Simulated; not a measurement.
# Pd8Pb4La8, r2SCAN: a self-consistent calculation at fixed positions

Program: an electronic-structure code (development build), plane waves with its own PAW datasets. The cell is a slab in vacuum. It was generated, and needn't be a real material.

## Input

Lengths are in Å, energies in eV and positions fractional. Keys for the starting density, mixing and convergence are left out.

```yaml
crystal:
  lattice:
    - [11.336952, 0.0, 0.0]
    - [-0.239874, 3.962048, 0.0]
    - [0.0, 0.0, 26.78412651]
  atoms:
    - { symbol: Pd, position: [0.451315, 0.055175, 0.48279286] }
    - { symbol: Pd, position: [0.978313, 0.093087, 0.68264786] }
    - { symbol: Pd, position: [0.329181, 0.015941, 0.32396225] }
    - { symbol: Pd, position: [0.844838, 0.075387, 0.53060745] }
    - { symbol: Pd, position: [0.952356, 0.015085, 0.37621135] }
    - { symbol: Pd, position: [0.461245, 0.048849, 0.5827096] }
    - { symbol: Pd, position: [0.544403, 0.967491, 0.31735215] }
    - { symbol: Pd, position: [0.069914, 0.028436, 0.53481258] }
    - { symbol: Pb, position: [0.691024, 0.041817, 0.42939144] }
    - { symbol: Pb, position: [0.219165, 0.072668, 0.63469617] }
    - { symbol: Pb, position: [0.219331, 0.037761, 0.43090038] }
    - { symbol: Pb, position: [0.727968, 0.063093, 0.64054195] }
    - { symbol: La, position: [0.445121, 0.54316, 0.40190536] }
    - { symbol: La, position: [0.964253, 0.516952, 0.60731313] }
    - { symbol: La, position: [0.115771, 0.489091, 0.32575433] }
    - { symbol: La, position: [0.650076, 0.514256, 0.53395417] }
    - { symbol: La, position: [0.954456, 0.485415, 0.46476539] }
    - { symbol: La, position: [0.486771, 0.595068, 0.66725833] }
    - { symbol: La, position: [0.760536, 0.486115, 0.32500255] }
    - { symbol: La, position: [0.290039, 0.5403, 0.53257695] }
kpoints:
  mp_grid: { grid: [2, 5, 1], shift: [0.0, 0.5, 0.0] }
magnetization:
  spin_polarized: false
scf:
  occupations: { method: fermi_dirac }
  lower_state_search: "off"
hamiltonian:
  pseudopotentials: { kind: paw }
  xc: r2scan
efield:
  axis: 3
  dipole_correction: true
basis:
  ecutwfc: 500
```

## Result

- Free energy: -153696.8698 eV per cell, -7684.8435 eV per atom (its zero depends on the PAW datasets)
- Energy extrapolated to zero smearing: -153696.6525 eV per cell
- Valence electrons: 288
- k-points at the start of the run: 6
- Spin: not polarised

Electrons near each atom are the smooth valence density's integral over a sphere (radii in Å: Pd 1.40, Pb 1.40, La 1.40). The spheres may overlap, only waves up to 11 Å⁻¹ are summed, and the values aren't ionic charges.

| Atom | Electrons |
|---|---|
| Pd 1 | 17.45 |
| Pd 2 | 17.22 |
| Pd 3 | 17.29 |
| Pd 4 | 17.53 |
| Pd 5 | 17.29 |
| Pd 6 | 17.38 |
| Pd 7 | 17.27 |
| Pd 8 | 17.43 |
| Pb 9 | 12.11 |
| Pb 10 | 12.04 |
| Pb 11 | 12.11 |
| Pb 12 | 12.09 |
| La 13 | 8.24 |
| La 14 | 8.31 |
| La 15 | 8.15 |
| La 16 | 8.22 |
| La 17 | 8.28 |
| La 18 | 8.16 |
| La 19 | 8.12 |
| La 20 | 8.23 |

Long-wave Fourier components of the smooth valence density, as its integral over the cell times exp(-iG·r), in electrons:

| h k l | d, Å | Re | Im |
|---|---|---|---|
| 0 0 1 | 26.784 | -211 | -12.2 |
| 0 0 2 | 13.392 | 54.5 | 3.92 |
| 1 0 0 | 11.316 | -0.91 | -3.40 |
| 1 0 1 | 10.424 | -7.42 | 20.8 |
| 1 0 -1 | 10.424 | 6.33 | -17.1 |
| 0 0 3 | 8.928 | 44.9 | 18.0 |
| 1 0 2 | 8.644 | 7.95 | -11.6 |
| 1 0 -2 | 8.644 | -3.11 | 14.0 |
| 1 0 3 | 7.009 | 1.42 | -12.6 |
| 1 0 -3 | 7.009 | -3.20 | 6.94 |
| 0 0 4 | 6.696 | -30.9 | -28.6 |
| 1 0 4 | 5.763 | -9.62 | 18.0 |
| 1 0 -4 | 5.763 | 3.73 | -14.6 |
| 2 0 0 | 5.658 | 34.9 | 21.2 |

This state isn't known to be the ground state.
